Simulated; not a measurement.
# Ti11O24, LDA: a self-consistent calculation at fixed positions

Program: an electronic-structure code (development build), plane waves with its own PAW datasets. The cell is a crystal's, with a point defect. It was generated, and needn't be a real material.

## Input

Lengths are in Å, energies in eV and positions fractional. Keys for the starting density, mixing and convergence are left out.

```yaml
crystal:
  lattice:
    - [4.59114271, 4.59114271, 0.0]
    - [-4.59114271, 4.59114271, 0.0]
    - [0.0, 0.0, 8.88386115]
  atoms:
    - { symbol: Ti, position: [0.0, 0.0, 0.333333333] }
    - { symbol: Ti, position: [0.0, 0.0, 0.666666667] }
    - { symbol: Ti, position: [0.5, 0.5, 0.0] }
    - { symbol: Ti, position: [0.5, 0.5, 0.333333333] }
    - { symbol: Ti, position: [0.5, 0.5, 0.666666667] }
    - { symbol: Ti, position: [0.5, 0.0, 0.166666667] }
    - { symbol: Ti, position: [0.5, 0.0, 0.5] }
    - { symbol: Ti, position: [0.5, 0.0, 0.833333333] }
    - { symbol: Ti, position: [0.0, 0.5, 0.166666667] }
    - { symbol: Ti, position: [0.0, 0.5, 0.5] }
    - { symbol: Ti, position: [0.0, 0.5, 0.833333333] }
    - { symbol: O, position: [0.304, 0.0, 0.0], spin: 0.3333 }
    - { symbol: O, position: [0.304, 0.0, 0.333333333] }
    - { symbol: O, position: [0.304, 0.0, 0.666666667] }
    - { symbol: O, position: [0.804, 0.5, 0.0] }
    - { symbol: O, position: [0.804, 0.5, 0.333333333] }
    - { symbol: O, position: [0.804, 0.5, 0.666666667] }
    - { symbol: O, position: [0.696, 0.0, 0.0], spin: 0.3333 }
    - { symbol: O, position: [0.696, 0.0, 0.333333333] }
    - { symbol: O, position: [0.696, 0.0, 0.666666667] }
    - { symbol: O, position: [0.196, 0.5, 0.0] }
    - { symbol: O, position: [0.196, 0.5, 0.333333333] }
    - { symbol: O, position: [0.196, 0.5, 0.666666667] }
    - { symbol: O, position: [0.5, 0.696, 0.166666667] }
    - { symbol: O, position: [0.5, 0.696, 0.5] }
    - { symbol: O, position: [0.5, 0.696, 0.833333333] }
    - { symbol: O, position: [0.0, 0.196, 0.166666667], spin: 0.3333 }
    - { symbol: O, position: [0.0, 0.196, 0.5] }
    - { symbol: O, position: [0.0, 0.196, 0.833333333], spin: 0.3333 }
    - { symbol: O, position: [0.5, 0.304, 0.166666667] }
    - { symbol: O, position: [0.5, 0.304, 0.5] }
    - { symbol: O, position: [0.5, 0.304, 0.833333333] }
    - { symbol: O, position: [0.0, 0.804, 0.166666667], spin: 0.3333 }
    - { symbol: O, position: [0.0, 0.804, 0.5] }
    - { symbol: O, position: [0.0, 0.804, 0.833333333], spin: 0.3333 }
kpoints:
  mp_grid: { grid: [3, 3, 2], shift: [0.5, 0.5, 0.5] }
magnetization:
  spin_polarized: true
scf:
  occupations: { method: fermi_dirac }
hamiltonian:
  pseudopotentials: { kind: paw }
  xc: lda
basis:
  ecutwfc: 420
total_charge: -2
```

## Result

- Free energy: -40299.2610 eV per cell, -1151.4075 eV per atom (its zero depends on the PAW datasets)
- Energy extrapolated to zero smearing: -40299.1013 eV per cell
- Valence electrons: 278
- k-points at the start of the run: 4
- Spin: collinear

Electrons near each atom are the smooth valence density's integral over a sphere (radii in Å: Ti 1.40, O 0.95). The spheres may overlap, only waves up to 11 Å⁻¹ are summed, and the values aren't ionic charges. The spin moments are the program's own, from other spheres that don't overlap.

| Atom | Electrons | Spin moment, μB |
|---|---|---|
| Ti 1 | 12.01 | -0.02 |
| Ti 2 | 12.01 | -0.02 |
| Ti 3 | 12.01 | 0.00 |
| Ti 4 | 12.02 | 0.00 |
| Ti 5 | 12.02 | 0.00 |
| Ti 6 | 12.03 | -0.01 |
| Ti 7 | 12.03 | -0.01 |
| Ti 8 | 12.03 | -0.01 |
| Ti 9 | 12.03 | -0.01 |
| Ti 10 | 12.02 | 0.00 |
| Ti 11 | 12.03 | -0.01 |
| O 12 | 5.55 | 0.20 |
| O 13 | 5.75 | 0.02 |
| O 14 | 5.75 | 0.02 |
| O 15 | 5.73 | 0.02 |
| O 16 | 5.75 | 0.02 |
| O 17 | 5.75 | 0.02 |
| O 18 | 5.55 | 0.20 |
| O 19 | 5.75 | 0.02 |
| O 20 | 5.75 | 0.02 |
| O 21 | 5.73 | 0.02 |
| O 22 | 5.75 | 0.02 |
| O 23 | 5.75 | 0.02 |
| O 24 | 5.74 | 0.01 |
| O 25 | 5.75 | 0.01 |
| O 26 | 5.74 | 0.01 |
| O 27 | 5.55 | 0.22 |
| O 28 | 5.76 | 0.01 |
| O 29 | 5.55 | 0.22 |
| O 30 | 5.74 | 0.01 |
| O 31 | 5.75 | 0.01 |
| O 32 | 5.74 | 0.01 |
| O 33 | 5.55 | 0.22 |
| O 34 | 5.76 | 0.01 |
| O 35 | 5.55 | 0.22 |

Long-wave Fourier components of the smooth valence density, as its integral over the cell times exp(-iG·r), in electrons:

| h k l | d, Å | Re | Im |
|---|---|---|---|
| 0 0 1 | 8.884 | -10.9 | 0.00 |
| 0 1 0 | 6.493 | -10.2 | 0.00 |
| 1 0 0 | 6.493 | -10.2 | 0.00 |
| 0 1 1 | 5.242 | -9.63 | 0.00 |
| 0 1 -1 | 5.242 | -9.63 | 0.00 |
| 1 0 1 | 5.242 | -9.63 | 0.00 |
| 1 0 -1 | 5.242 | -9.63 | 0.00 |
| 1 1 0 | 4.591 | -9.18 | 0.00 |
| 1 -1 0 | 4.591 | -9.18 | 0.00 |
| 0 0 2 | 4.442 | -8.99 | 0.00 |
| 1 1 1 | 4.079 | -8.68 | 0.00 |
| 1 1 -1 | 4.079 | -8.68 | 0.00 |
| 1 -1 1 | 4.079 | -8.68 | 0.00 |
| 1 -1 -1 | 4.079 | -8.68 | 0.00 |

This state isn't known to be the ground state.
